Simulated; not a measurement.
# Ni2F8, a composed functional: a self-consistent calculation at fixed positions

Program: an electronic-structure code (development build), plane waves with its own PAW datasets. The cell is a known structure type with other elements put in, then strained and with its atoms displaced. It was generated, and needn't be a real material.

## Input

Lengths are in Å, energies in eV and positions fractional. Keys for the starting density, mixing and convergence are left out.

```yaml
crystal:
  lattice:
    - [-0.025696, 4.469659, 2.683746]
    - [-0.062145, -4.519636, 2.764976]
    - [4.594467, 0.043814, -2.7981]
  atoms:
    - { symbol: Ni, position: [0.006172, 0.003083, 0.007401] }
    - { symbol: Ni, position: [0.742503, 0.264137, 0.492194] }
    - { symbol: F, position: [0.274505, 0.996422, 0.30044] }
    - { symbol: F, position: [0.682541, 0.949721, 0.693879] }
    - { symbol: F, position: [0.714624, 0.970767, 0.155288] }
    - { symbol: F, position: [0.748919, 0.503393, 0.804214] }
    - { symbol: F, position: [0.782273, 0.515858, 0.335719] }
    - { symbol: F, position: [0.185835, 0.446971, 0.67346] }
    - { symbol: F, position: [0.172371, 0.404016, 0.173857] }
    - { symbol: F, position: [0.232264, 0.008595, 0.830709] }
kpoints:
  mp_grid: { grid: [5, 5, 4], shift: [0.0, 0.0, 0.0] }
magnetization:
  spin_polarized: false
scf:
  occupations: { method: tetrahedron }
  lower_state_search: "off"
hamiltonian:
  pseudopotentials: { kind: paw }
  xc: { exchange: r2scan, correlation: pbesol }
basis:
  ecutwfc: 500
```

## Result

- Free energy: -18181.4559 eV per cell, -1818.1456 eV per atom (its zero depends on the PAW datasets)
- Valence electrons: 92
- k-points at the start of the run: 51
- Spin: not polarised

Electrons near each atom are the smooth valence density's integral over a sphere (radii in Å: Ni 1.38, F 0.96). The spheres may overlap, only waves up to 11 Å⁻¹ are summed, and the values aren't ionic charges.

| Atom | Electrons |
|---|---|
| Ni 1 | 19.27 |
| Ni 2 | 18.57 |
| F 3 | 6.71 |
| F 4 | 6.63 |
| F 5 | 6.70 |
| F 6 | 6.70 |
| F 7 | 6.65 |
| F 8 | 6.60 |
| F 9 | 6.69 |
| F 10 | 6.71 |

Long-wave Fourier components of the smooth valence density, as its integral over the cell times exp(-iG·r), in electrons:

| h k l | d, Å | Re | Im |
|---|---|---|---|
| 0 0 1 | 4.549 | 1.33 | -0.67 |
| 1 -1 0 | 4.494 | -1.02 | -2.18 |
| 0 1 -1 | 4.228 | 22.3 | 15.1 |
| 1 0 -1 | 4.159 | 16.1 | -14.1 |
| 0 1 0 | 4.119 | 14.4 | -17.0 |
| 1 0 0 | 4.082 | 16.5 | 14.6 |
| 1 -1 1 | 3.209 | 28.0 | 3.89 |
| 1 -1 -1 | 3.185 | 29.1 | 1.72 |
| 1 1 -1 | 2.723 | 1.37 | 0.02 |
| 0 1 -2 | 2.585 | 11.2 | -9.65 |
| 1 0 -2 | 2.563 | 12.4 | 13.4 |
| 1 -2 1 | 2.555 | 8.33 | 14.8 |
| 1 -2 0 | 2.525 | 12.0 | -10.3 |
| 0 1 1 | 2.511 | 14.5 | 9.32 |

This state isn't known to be the ground state.
